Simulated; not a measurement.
# O2SeNd2, a composed functional: a self-consistent calculation at fixed positions

Program: an electronic-structure code (development build), plane waves with its own PAW datasets. The cell is a slab in vacuum. It was generated, and needn't be a real material.

## Input

Lengths are in Å, energies in eV and positions fractional. Keys for the starting density, mixing and convergence are left out.

```yaml
crystal:
  lattice:
    - [8.032147, 0.0, 0.0]
    - [0.86511, -4.003934, 0.0]
    - [0.0, 0.0, 18.77300401]
  atoms:
    - { symbol: O, position: [0.444763, 0.994551, 0.54722217], spin: 0.0 }
    - { symbol: O, position: [0.336043, 0.565502, 0.45277783], spin: 0.0 }
    - { symbol: Se, position: [0.892004, 0.808214, 0.50853283], spin: 0.0 }
    - { symbol: Nd, position: [0.192213, 0.148542, 0.49358254], spin: 3.0 }
    - { symbol: Nd, position: [0.599581, 0.442737, 0.51240103], spin: 3.0 }
kpoints:
  mp_grid: { grid: [3, 5, 1], shift: [0.0, 0.0, 0.0] }
magnetization:
  spin_polarized: true
scf:
  occupations: { method: fermi_dirac }
hamiltonian:
  pseudopotentials: { kind: paw }
  xc: { exchange: r2scan, correlation: pbesol }
efield:
  axis: 3
  dipole_correction: true
basis:
  ecutwfc: 500
```

## Result

- Free energy: -21343.6508 eV per cell, -4268.7302 eV per atom (its zero depends on the PAW datasets)
- Energy extrapolated to zero smearing: -21343.6507 eV per cell
- Valence electrons: 56
- k-points at the start of the run: 8
- Spin: collinear
- Total spin moment of the cell: about 6.0 μB

Electrons near each atom are the smooth valence density's integral over a sphere (radii in Å: O 0.95, Se 1.40, Nd 1.40). The spheres may overlap, only waves up to 11 Å⁻¹ are summed, and the values aren't ionic charges. The spin moments are the program's own, from other spheres that don't overlap.

| Atom | Electrons | Spin moment, μB |
|---|---|---|
| O 1 | 5.66 | -0.06 |
| O 2 | 5.63 | -0.07 |
| Se 3 | 15.10 | -0.05 |
| Nd 4 | 11.42 | 2.90 |
| Nd 5 | 11.37 | 2.94 |

Long-wave Fourier components of the smooth valence density, as its integral over the cell times exp(-iG·r), in electrons:

| h k l | d, Å | Re | Im |
|---|---|---|---|
| 0 0 1 | 18.773 | -54.5 | 1.36 |
| 0 0 2 | 9.386 | 50.2 | -2.59 |
| 1 0 0 | 7.851 | -2.30 | -1.82 |
| 1 0 1 | 7.243 | -0.56 | 0.48 |
| 1 0 -1 | 7.243 | 4.27 | 2.49 |
| 0 0 3 | 6.258 | -43.9 | 3.59 |
| 1 0 2 | 6.022 | 3.93 | 1.31 |
| 1 0 -2 | 6.022 | -5.16 | -2.42 |
| 1 0 3 | 4.893 | -7.38 | -3.25 |
| 1 0 -3 | 4.893 | 5.01 | 1.65 |
| 0 0 4 | 4.693 | 36.5 | -4.33 |
| 1 0 4 | 4.028 | 10.5 | 5.03 |
| 1 0 -4 | 4.028 | -4.00 | -0.36 |
| 0 1 0 | 4.004 | 2.19 | 4.55 |

This state isn't known to be the ground state. An open f shell has many self-consistent states, and a run often ends in a higher one.
